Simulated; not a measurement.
# Lu2Zn9Mg, PBE: a self-consistent calculation at fixed positions

Program: an electronic-structure code (development build), plane waves with its own PAW datasets. The cell is a crystal's, with a point defect. It was generated, and needn't be a real material.

## Input

Lengths are in Å, energies in eV and positions fractional. Keys for the starting density, mixing and convergence are left out.

```yaml
crystal:
  lattice:
    - [5.420677, -0.014388, -0.002888]
    - [-2.72517, 4.432759, 4.529194]
    - [2.720428, -4.410504, 4.502832]
  atoms:
    - { symbol: Lu, position: [0.01083, 0.000463, 0.99979] }
    - { symbol: Lu, position: [0.994773, 0.499954, 0.496925] }
    - { symbol: Zn, position: [0.503435, 0.250507, 0.256604] }
    - { symbol: Zn, position: [0.512189, 0.760405, 0.751858] }
    - { symbol: Mg, position: [0.495322, 0.504962, 0.005583] }
    - { symbol: Zn, position: [0.494006, 0.002945, 0.49962] }
    - { symbol: Zn, position: [0.98751, 0.50025, 0.010327] }
    - { symbol: Zn, position: [0.989061, 0.997969, 0.501603] }
    - { symbol: Zn, position: [0.330388, 0.836157, 0.168228] }
    - { symbol: Zn, position: [0.332019, 0.335114, 0.666417] }
    - { symbol: Zn, position: [0.667016, 0.669809, 0.330412] }
    - { symbol: Zn, position: [0.672037, 0.169362, 0.840836] }
kpoints:
  mp_grid: { grid: [4, 3, 3], shift: [0.5, 0.0, 0.5] }
magnetization:
  spin_polarized: false
scf:
  occupations: { method: fermi_dirac }
  lower_state_search: "off"
hamiltonian:
  pseudopotentials: { kind: paw }
  xc: pbe
basis:
  ecutwfc: 420
```

## Result

- Free energy: -61262.0184 eV per cell, -5105.1682 eV per atom (its zero depends on the PAW datasets)
- Energy extrapolated to zero smearing: -61261.9404 eV per cell
- Valence electrons: 168
- k-points at the start of the run: 18
- Spin: not polarised

Electrons near each atom are the smooth valence density's integral over a sphere (radii in Å: Lu 1.40, Zn 1.40, Mg 1.40). The spheres may overlap, only waves up to 11 Å⁻¹ are summed, and the values aren't ionic charges.

| Atom | Electrons |
|---|---|
| Lu 1 | 22.72 |
| Lu 2 | 22.71 |
| Zn 3 | 11.42 |
| Zn 4 | 11.37 |
| Mg 5 | 9.17 |
| Zn 6 | 11.28 |
| Zn 7 | 11.32 |
| Zn 8 | 11.30 |
| Zn 9 | 11.32 |
| Zn 10 | 11.27 |
| Zn 11 | 11.31 |
| Zn 12 | 11.31 |

Long-wave Fourier components of the smooth valence density, as its integral over the cell times exp(-iG·r), in electrons:

| h k l | d, Å | Re | Im |
|---|---|---|---|
| 0 1 0 | 6.330 | 2.65 | 0.12 |
| 0 0 1 | 6.297 | -1.72 | -1.76 |
| 1 -1 0 | 4.650 | -1.85 | -2.17 |
| 1 0 1 | 4.646 | 1.54 | -1.47 |
| 1 -1 1 | 4.631 | -1.48 | 0.70 |
| 1 0 0 | 4.608 | 3.21 | 1.17 |
| 0 1 1 | 4.516 | 22.7 | 1.93 |
| 0 1 -1 | 4.414 | 2.74 | -1.16 |
| 1 -2 0 | 3.239 | 36.8 | -0.98 |
| 1 1 1 | 3.228 | 34.7 | -2.60 |
| 1 0 2 | 3.227 | 36.1 | -1.35 |
| 1 -1 -1 | 3.223 | 34.4 | -1.83 |
| 1 -2 1 | 3.213 | -0.31 | -2.30 |
| 1 -1 2 | 3.203 | -2.07 | -3.00 |

This state isn't known to be the ground state.
